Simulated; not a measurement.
# La3Ba3HTlSrGa, r2SCAN: a self-consistent calculation at fixed positions

Program: an electronic-structure code (development build), plane waves with its own PAW datasets. The cell is a stack of two films. It was generated, and needn't be a real material.

## Input

Lengths are in Å, energies in eV and positions fractional. Keys for the starting density, mixing and convergence are left out.

```yaml
crystal:
  lattice:
    - [4.489634, 0.058216, -0.059784]
    - [2.295232, 3.981302, -0.02574]
    - [-0.221468, 0.017761, 16.429004]
  atoms:
    - { symbol: La, position: [0.109955, 0.460646, 0.049657] }
    - { symbol: La, position: [0.42492, 0.801809, 0.27633] }
    - { symbol: La, position: [0.805319, 0.122595, 0.494397] }
    - { symbol: Ba, position: [0.782925, 0.139797, 0.164804] }
    - { symbol: Ba, position: [0.112979, 0.482513, 0.385006] }
    - { symbol: Ba, position: [0.466562, 0.79183, 0.607596] }
    - { symbol: H, position: [0.66891, 0.377188, 0.717756] }
    - { symbol: Tl, position: [0.316149, 0.034209, 0.888542] }
    - { symbol: Sr, position: [0.00382, 0.724376, 0.746978] }
    - { symbol: Ga, position: [0.66193, 0.384906, 0.928351] }
kpoints:
  mp_grid: { grid: [5, 5, 2], shift: [0.5, 0.5, 0.5] }
magnetization:
  spin_polarized: false
scf:
  occupations: { method: fermi_dirac }
  lower_state_search: "off"
hamiltonian:
  pseudopotentials: { kind: paw }
  xc: r2scan
total_charge: 2
basis:
  ecutwfc: 500
```

## Result

- Free energy: -55526.0628 eV per cell, -5552.6063 eV per atom (its zero depends on the PAW datasets)
- Energy extrapolated to zero smearing: -55525.9132 eV per cell
- Valence electrons: 98
- k-points at the start of the run: 25
- Spin: not polarised

Electrons near each atom are the smooth valence density's integral over a sphere (radii in Å: La 1.40, Ba 1.40, H 0.66, Tl 1.40, Sr 1.40, Ga 1.40). The spheres may overlap, only waves up to 11 Å⁻¹ are summed, and the values aren't ionic charges.

| Atom | Electrons |
|---|---|
| La 1 | 8.23 |
| La 2 | 8.37 |
| La 3 | 8.37 |
| Ba 4 | 7.57 |
| Ba 5 | 7.59 |
| Ba 6 | 7.50 |
| H 7 | 0.62 |
| Tl 8 | 11.41 |
| Sr 9 | 7.98 |
| Ga 10 | 11.99 |

Long-wave Fourier components of the smooth valence density, as its integral over the cell times exp(-iG·r), in electrons:

| h k l | d, Å | Re | Im |
|---|---|---|---|
| 0 0 1 | 16.425 | 8.84 | 1.75 |
| 0 0 2 | 8.212 | 6.96 | 11.6 |
| 0 0 3 | 5.475 | -1.38 | 12.1 |
| 0 0 4 | 4.106 | -4.21 | 9.30 |
| 0 1 0 | 3.951 | -0.95 | -2.89 |
| 1 1 0 | 3.946 | 5.66 | -5.04 |
| 1 0 0 | 3.860 | -2.29 | 1.08 |
| 1 1 -1 | 3.856 | -2.27 | -4.87 |
| 0 1 1 | 3.844 | -8.49 | -9.48 |
| 0 1 -1 | 3.839 | -2.59 | -12.7 |
| 1 1 1 | 3.817 | 2.69 | -4.16 |
| 1 0 -1 | 3.778 | -3.05 | 1.05 |
| 1 0 1 | 3.737 | -3.34 | -2.79 |
| 1 1 -2 | 3.588 | -3.91 | 0.17 |

This state isn't known to be the ground state.
